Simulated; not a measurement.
# SbSc, PBEsol: a self-consistent calculation at fixed positions

Program: an electronic-structure code (development build), plane waves with its own PAW datasets. The cell is a known structure type with other elements put in, then strained and with its atoms displaced. It was generated, and needn't be a real material.

## Input

Lengths are in Å, energies in eV and positions fractional. Keys for the starting density, mixing and convergence are left out.

```yaml
crystal:
  lattice:
    - [-0.051099, 2.886156, 2.882487]
    - [2.923389, -0.017682, 2.84907]
    - [2.905782, 2.835131, -7.4e-05]
  atoms:
    - { symbol: Sb, position: [0.540652, 0.505191, 0.491654] }
    - { symbol: Sc, position: [0.019217, 0.953385, 0.971456] }
kpoints:
  mp_grid: { grid: [5, 5, 5], shift: [0.5, 0.5, 0.0] }
magnetization:
  spin_polarized: false
scf:
  occupations: { method: cold, width: 0.2083 }
  lower_state_search: "off"
hamiltonian:
  pseudopotentials: { kind: paw }
  xc: pbesol
basis:
  ecutwfc: 420
```

## Result

- Free energy: -8521.1373 eV per cell, -4260.5687 eV per atom (its zero depends on the PAW datasets)
- Energy extrapolated to zero smearing: -8521.1375 eV per cell
- Valence electrons: 26
- k-points at the start of the run: 63
- Spin: not polarised

Electrons near each atom are the smooth valence density's integral over a sphere (radii in Å: Sb 1.40, Sc 1.40). The spheres may overlap, only waves up to 11 Å⁻¹ are summed, and the values aren't ionic charges.

| Atom | Electrons |
|---|---|
| Sb 1 | 13.39 |
| Sc 2 | 9.60 |

Long-wave Fourier components of the smooth valence density, as the integral over the cell of the density times exp(-iG·r), in electrons:

| h k l | d, Å | Re | Im |
|---|---|---|---|
| 1 0 0 | 3.390 | -2.63 | 1.66 |
| 0 1 0 | 3.338 | -3.16 | 2.32 |
| 1 1 1 | 3.312 | -3.00 | 4.65 |
| 0 0 1 | 3.312 | -2.95 | 0.72 |
| 0 1 1 | 2.939 | 14.3 | 2.98 |
| 1 0 1 | 2.869 | 14.4 | -1.37 |
| 1 1 0 | 2.865 | 14.1 | -1.40 |
| 1 -1 0 | 2.078 | 9.86 | -3.07 |
| 1 0 -1 | 2.064 | 9.80 | -3.09 |
| 1 2 1 | 2.040 | 9.12 | 0.95 |
| 2 1 1 | 2.039 | 9.32 | -1.85 |
| 1 1 2 | 2.029 | 9.43 | 1.04 |
| 0 1 -1 | 2.016 | 9.93 | -0.03 |
| 1 -1 -1 | 1.784 | -1.91 | -0.53 |

This state isn't known to be the ground state.
